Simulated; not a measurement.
# OC2H4, a composed functional: a self-consistent calculation at fixed positions

Program: an electronic-structure code (development build), plane waves with its own PAW datasets. The system is an isolated atom, molecule or cluster in a periodic box.

## Input

Lengths are in Å, energies in eV and positions fractional. Keys for the starting density, mixing and convergence are left out.

```yaml
crystal:
  lattice:
    - [11.44134, 0.0, 0.0]
    - [0.0, 10.988956, 0.0]
    - [0.0, 0.0, 11.387632]
  atoms:
    - { symbol: O, position: [0.415951543, 0.489339898, 0.388572043] }
    - { symbol: C, position: [0.456290567, 0.537983142, 0.485271491] }
    - { symbol: C, position: [0.549775132, 0.585243323, 0.524492289] }
    - { symbol: H, position: [0.424911284, 0.402669327, 0.395061746] }
    - { symbol: H, position: [0.386748012, 0.540020205, 0.568745149] }
    - { symbol: H, position: [0.582265628, 0.597330673, 0.611427957] }
    - { symbol: H, position: [0.613251988, 0.579158213, 0.449404192] }
kpoints:
  mp_grid: { grid: [1, 1, 1], shift: [0.0, 0.0, 0.0] }
magnetization:
  spin_polarized: false
scf:
  occupations: { method: fermi_dirac }
  lower_state_search: "off"
hamiltonian:
  pseudopotentials: { kind: paw }
  xc:
    exchange: { pbe: { weight: 1.0, kappa: 1.145, mu: 0.2723 } }
    correlation: pbe
basis:
  ecutwfc: 420
```

## Result

- Free energy: -1144.5824 eV per cell, -163.5118 eV per atom (its zero depends on the PAW datasets)
- Energy extrapolated to zero smearing: -1144.5824 eV per cell
- Valence electrons: 18
- k-points at the start of the run: 1
- Spin: not polarised

Electrons near each atom are the smooth valence density's integral over a sphere (radii in Å: O 0.95, C 1.06, H 0.66). The spheres may overlap, only waves up to 11 Å⁻¹ are summed, and the values aren't ionic charges.

| Atom | Electrons |
|---|---|
| O 1 | 6.09 |
| C 2 | 5.07 |
| C 3 | 4.73 |
| H 4 | 1.06 |
| H 5 | 0.75 |
| H 6 | 0.89 |
| H 7 | 0.84 |

Long-wave Fourier components of the smooth valence density, as its integral over the cell times exp(-iG·r), in electrons:

| h k l | d, Å | Re | Im |
|---|---|---|---|
| 1 0 0 | 11.441 | -15.6 | -2.80 |
| 0 0 1 | 11.388 | -15.4 | -3.43 |
| 0 1 0 | 10.989 | -16.2 | 3.32 |
| 1 0 1 | 8.071 | 11.1 | 4.90 |
| 1 0 -1 | 8.071 | 15.6 | -0.86 |
| 1 1 0 | 7.926 | 12.9 | 0.01 |
| 1 -1 0 | 7.926 | 15.1 | 5.88 |
| 0 1 1 | 7.908 | 12.9 | 0.24 |
| 0 1 -1 | 7.908 | 14.8 | -6.61 |
| 1 1 1 | 6.505 | -8.14 | -2.10 |
| 1 1 -1 | 6.505 | -14.0 | 3.42 |
| 1 -1 1 | 6.505 | -11.7 | -7.99 |
| 1 -1 -1 | 6.505 | -14.2 | -1.99 |
| 2 0 0 | 5.721 | 9.56 | 4.45 |

This state isn't known to be the ground state.
